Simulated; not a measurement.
# Ti2As2Te2, r2SCAN: a self-consistent calculation at fixed positions

Program: an electronic-structure code (development build), plane waves with its own PAW datasets. The cell is strained, with displaced atoms. It was generated, and needn't be a real material.

## Input

Lengths are in Å, energies in eV and positions fractional. Keys for the starting density, mixing and convergence are left out.

```yaml
crystal:
  lattice:
    - [0.105853, 5.060407, 0.078609]
    - [3.403635, 0.072053, -0.027513]
    - [1.804002, 2.47043, -6.372497]
  atoms:
    - { symbol: Ti, position: [0.19127, 0.553307, 0.79903] }
    - { symbol: Ti, position: [0.902891, 0.413459, 0.222149] }
    - { symbol: As, position: [0.269629, 0.971626, 0.988202] }
    - { symbol: As, position: [0.746208, 0.998029, 0.000508] }
    - { symbol: Te, position: [0.285443, 0.293182, 0.424915] }
    - { symbol: Te, position: [0.71056, 0.682778, 0.598392] }
kpoints:
  mp_grid: { grid: [4, 6, 3], shift: [0.0, 0.0, 0.0] }
magnetization:
  spin_polarized: false
scf:
  occupations: { method: fermi_dirac, width: 0.0707 }
  lower_state_search: "off"
hamiltonian:
  pseudopotentials: { kind: paw }
  xc: r2scan
basis:
  ecutwfc: 500
```

## Result

- Free energy: -28729.1992 eV per cell, -4788.1999 eV per atom (its zero depends on the PAW datasets)
- Energy extrapolated to zero smearing: -28729.1800 eV per cell
- Valence electrons: 86
- k-points at the start of the run: 38
- Spin: not polarised

Electrons near each atom are the smooth valence density's integral over a sphere (radii in Å: Ti 1.40, As 1.40, Te 1.40). The spheres may overlap, only waves up to 11 Å⁻¹ are summed, and the values aren't ionic charges.

| Atom | Electrons |
|---|---|
| Ti 1 | 11.52 |
| Ti 2 | 11.10 |
| As 3 | 14.78 |
| As 4 | 14.34 |
| Te 5 | 14.22 |
| Te 6 | 14.29 |

Long-wave Fourier components of the smooth valence density, as its integral over the cell times exp(-iG·r), in electrons:

| h k l | d, Å | Re | Im |
|---|---|---|---|
| 0 0 1 | 6.395 | 8.31 | 2.38 |
| 1 0 0 | 4.752 | 3.62 | -3.46 |
| 1 0 1 | 4.652 | 7.82 | -5.67 |
| 1 0 -1 | 3.310 | 2.46 | 3.60 |
| 0 1 1 | 3.301 | 7.16 | 2.38 |
| 0 1 0 | 3.273 | 0.15 | 0.04 |
| 1 0 2 | 3.210 | 12.6 | -0.85 |
| 0 0 2 | 3.198 | 16.5 | 1.96 |
| 1 1 1 | 2.879 | 5.40 | 3.99 |
| 1 -1 0 | 2.768 | 3.24 | 4.11 |
| 0 1 2 | 2.681 | 37.5 | 1.99 |
| 0 1 -1 | 2.637 | 33.5 | 3.45 |
| 1 1 0 | 2.629 | -16.5 | -0.63 |
| 1 1 2 | 2.622 | -16.0 | 2.04 |

This state isn't known to be the ground state.
